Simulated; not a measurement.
# Ge4Ti, r2SCAN: a self-consistent calculation at fixed positions

Program: an electronic-structure code (development build), plane waves with its own PAW datasets. The system is an isolated atom, molecule or cluster in a periodic box.

## Input

Lengths are in Å, energies in eV and positions fractional. Keys for the starting density, mixing and convergence are left out.

```yaml
crystal:
  lattice:
    - [13.501309, 0.0, 0.0]
    - [0.0, 13.501309, 0.0]
    - [0.0, 0.0, 13.501309]
  atoms:
    - { symbol: Ge, position: [0.353052412, 0.5, 0.359656937] }
    - { symbol: Ge, position: [0.646947588, 0.5, 0.359656937] }
    - { symbol: Ge, position: [0.5, 0.353052412, 0.640343063] }
    - { symbol: Ti, position: [0.5, 0.5, 0.5], spin: 1 }
    - { symbol: Ge, position: [0.5, 0.646947588, 0.640343063] }
kpoints:
  mp_grid: { grid: [1, 1, 1], shift: [0.0, 0.0, 0.0] }
magnetization:
  spin_polarized: true
scf:
  occupations: { method: gaussian, width: 0.0306 }
hamiltonian:
  pseudopotentials: { kind: paw }
  xc: r2scan
basis:
  ecutwfc: 500
```

## Result

- Free energy: -19703.8713 eV per cell, -3940.7743 eV per atom (its zero depends on the PAW datasets)
- Energy extrapolated to zero smearing: -19703.8713 eV per cell
- Valence electrons: 68
- k-points at the start of the run: 1 (the crystal's symmetry wasn't imposed)
- Spin: collinear
- Total spin moment of the cell: about 6.0 μB

Electrons near each atom are the smooth valence density's integral over a sphere (radii in Å: Ge 1.40, Ti 1.40). The spheres may overlap, only waves up to 11 Å⁻¹ are summed, and the values aren't ionic charges. The spin moments are the program's own, from other spheres that don't overlap.

| Atom | Electrons | Spin moment, μB |
|---|---|---|
| Ge 1 | 12.44 | -0.19 |
| Ge 2 | 12.43 | 0.69 |
| Ge 3 | 12.43 | 0.36 |
| Ti 4 | 10.55 | 1.55 |
| Ge 5 | 12.43 | 0.68 |

Long-wave Fourier components of the smooth valence density, as its integral over the cell times exp(-iG·r), in electrons:

| h k l | d, Å | Re | Im |
|---|---|---|---|
| 0 0 1 | 13.501 | -46.3 | -0.03 |
| 0 1 0 | 13.501 | -55.4 | -0.03 |
| 1 0 0 | 13.501 | -55.4 | -0.06 |
| 0 1 1 | 9.547 | 38.5 | 8.23 |
| 0 1 -1 | 9.547 | 38.4 | -8.14 |
| 1 0 1 | 9.547 | 38.4 | -8.09 |
| 1 0 -1 | 9.547 | 38.5 | 8.14 |
| 1 1 0 | 9.547 | 43.4 | 0.09 |
| 1 -1 0 | 9.547 | 43.4 | 0.03 |
| 1 1 1 | 7.795 | -30.9 | -0.11 |
| 1 1 -1 | 7.795 | -30.9 | -0.01 |
| 1 -1 1 | 7.795 | -30.9 | -0.01 |
| 1 -1 -1 | 7.795 | -31.0 | 0.02 |
| 0 0 2 | 6.751 | 0.84 | -0.03 |

This state isn't known to be the ground state.
